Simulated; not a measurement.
# CoBr2O2H4, a composed functional +U: a self-consistent calculation at fixed positions

Program: an electronic-structure code (development build), plane waves with its own PAW datasets. The cell is a known structure type with other elements put in, at an estimated volume. It was generated, and needn't be a real material.

## Input

Lengths are in Å, energies in eV and positions fractional. Keys for the starting density, mixing and convergence are left out.

```yaml
crystal:
  lattice:
    - [3.777693, 4.439097, 0.0]
    - [3.777693, -4.439097, 0.0]
    - [0.488621, 0.0, -3.671787]
  atoms:
    - { symbol: Co, position: [0.0, 0.0, 0.0] }
    - { symbol: Br, position: [0.2373, 0.2373, 0.4418] }
    - { symbol: Br, position: [0.7627, 0.7627, 0.5582] }
    - { symbol: O, position: [0.2378, 0.7622, 0.0] }
    - { symbol: O, position: [0.7622, 0.2378, 0.0] }
    - { symbol: H, position: [0.376155, 0.759709, 0.818848] }
    - { symbol: H, position: [0.240291, 0.623845, 0.181152] }
    - { symbol: H, position: [0.623845, 0.240291, 0.181152] }
    - { symbol: H, position: [0.759709, 0.376155, 0.818848] }
kpoints:
  mp_grid: { grid: [3, 3, 5], shift: [0.5, 0.5, 0.0] }
magnetization:
  spin_polarized: false
scf:
  occupations: { method: gaussian, width: 0.0485 }
  lower_state_search: "off"
hamiltonian:
  pseudopotentials: { kind: paw }
  xc: { exchange: r2scan, correlation: pbe }
  hubbard:
    projectors: all-electron-ortho-atomic
    sites:
      - { species: Br, l: p, u_eff: 6.68 }
      - { species: O, l: p, u_eff: 1.68 }
basis:
  ecutwfc: 500
```

## Result

- Free energy: -11914.6545 eV per cell, -1323.8505 eV per atom (its zero depends on the PAW datasets)
- Energy extrapolated to zero smearing: -11914.6497 eV per cell
- Valence electrons: 47
- k-points at the start of the run: 16
- Spin: not polarised

Electrons near each atom are the smooth valence density's integral over a sphere (radii in Å: Co 1.39, Br 1.40, O 0.95, H 0.66). The spheres may overlap, only waves up to 11 Å⁻¹ are summed, and the values aren't ionic charges.

| Atom | Electrons |
|---|---|
| Co 1 | 16.08 |
| Br 2 | 6.27 |
| Br 3 | 6.27 |
| O 4 | 5.98 |
| O 5 | 5.98 |
| H 6 | 0.94 |
| H 7 | 0.94 |
| H 8 | 0.94 |
| H 9 | 0.94 |

Eigenvalues of the Hubbard occupation matrices (for one spin):

- Br 2 4p: 0.92 0.93 0.97
- Br 3 4p: 0.92 0.93 0.97
- O 4 2p: 0.72 0.82 0.99
- O 5 2p: 0.72 0.82 0.99

Long-wave Fourier components of the smooth valence density, as its integral over the cell times exp(-iG·r), in electrons:

| h k l | d, Å | Re | Im |
|---|---|---|---|
| 0 1 0 | 5.725 | 16.0 | 0.00 |
| 1 0 0 | 5.725 | 16.0 | 0.00 |
| 1 -1 0 | 4.439 | 11.4 | 0.00 |
| 1 1 0 | 3.745 | 17.1 | 0.00 |
| 0 0 1 | 3.672 | 17.1 | 0.00 |
| 0 1 1 | 3.243 | 10.1 | 0.00 |
| 1 0 1 | 3.243 | 10.1 | 0.00 |
| 0 1 -1 | 2.958 | 14.6 | 0.00 |
| 1 0 -1 | 2.958 | 14.6 | 0.00 |
| 0 2 0 | 2.862 | -2.67 | 0.00 |
| 2 0 0 | 2.862 | -2.67 | 0.00 |
| 1 -1 1 | 2.829 | -2.05 | 0.00 |
| 1 -1 -1 | 2.829 | -2.05 | 0.00 |
| 1 1 1 | 2.814 | 26.6 | 0.00 |

This state isn't known to be the ground state.
